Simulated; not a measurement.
# Ag3SI, PBEsol with spin-orbit coupling: a self-consistent calculation at fixed positions

Program: an electronic-structure code (development build), plane waves with its own PAW datasets. The cell is strained, with displaced atoms. It was generated, and needn't be a real material.

## Input

Lengths are in Å, energies in eV and positions fractional. Keys for the starting density, mixing and convergence are left out.

```yaml
crystal:
  lattice:
    - [4.855981, 0.020189, 0.067546]
    - [0.020189, 4.782741, 0.051239]
    - [0.067546, 0.051239, 4.645784]
  atoms:
    - { symbol: Ag, position: [0.568945, 0.871449, 0.011194] }
    - { symbol: Ag, position: [0.011419, 0.47395, 0.935062] }
    - { symbol: Ag, position: [0.892549, 0.021606, 0.531108] }
    - { symbol: S, position: [0.007192, 0.98924, 0.019798] }
    - { symbol: I, position: [0.519111, 0.560942, 0.511242] }
kpoints:
  mp_grid: { grid: [4, 4, 4], shift: [0.5, 0.5, 0.0] }
magnetization:
  noncollinear: true
  spin_orbit: true
scf:
  occupations: { method: fermi_dirac, width: 0.0652 }
hamiltonian:
  pseudopotentials: { kind: paw_fr }
  xc: pbesol
basis:
  ecutwfc: 420
```

## Result

- Free energy: -30893.2076 eV per cell, -6178.6415 eV per atom (its zero depends on the PAW datasets)
- Energy extrapolated to zero smearing: -30893.2076 eV per cell
- Valence electrons: 80
- k-points at the start of the run: 32
- Spin: spinor wavefunctions, with every site's spin moment under 0.01 μB

Electrons near each atom are the smooth valence density's integral over a sphere (radii in Å: Ag 1.40, S 1.32, I 1.40). The spheres may overlap, only waves up to 11 Å⁻¹ are summed, and the values aren't ionic charges.

| Atom | Electrons |
|---|---|
| Ag 1 | 18.29 |
| Ag 2 | 18.10 |
| Ag 3 | 18.19 |
| S 4 | 5.72 |
| I 5 | 15.15 |

Long-wave Fourier components of the smooth valence density, as its integral over the cell times exp(-iG·r), in electrons:

| h k l | d, Å | Re | Im |
|---|---|---|---|
| 1 0 0 | 4.854 | 4.81 | 17.0 |
| 0 1 0 | 4.782 | 2.85 | 12.1 |
| 0 0 1 | 4.644 | 5.61 | 8.63 |
| 1 1 0 | 3.420 | -1.71 | -4.57 |
| 1 0 1 | 3.404 | 2.86 | 2.18 |
| 1 -1 0 | 3.393 | 5.60 | 28.6 |
| 0 1 1 | 3.368 | -1.19 | 1.18 |
| 1 0 -1 | 3.309 | 4.65 | -12.0 |
| 0 1 -1 | 3.296 | -4.54 | 9.99 |
| 1 1 1 | 2.801 | -38.9 | -8.44 |
| 1 -1 1 | 2.746 | -31.2 | 0.26 |
| 1 -1 -1 | 2.734 | -26.8 | 4.93 |
| 1 1 -1 | 2.708 | -36.5 | -5.02 |
| 2 0 0 | 2.427 | 29.0 | -1.40 |

This state isn't known to be the ground state.
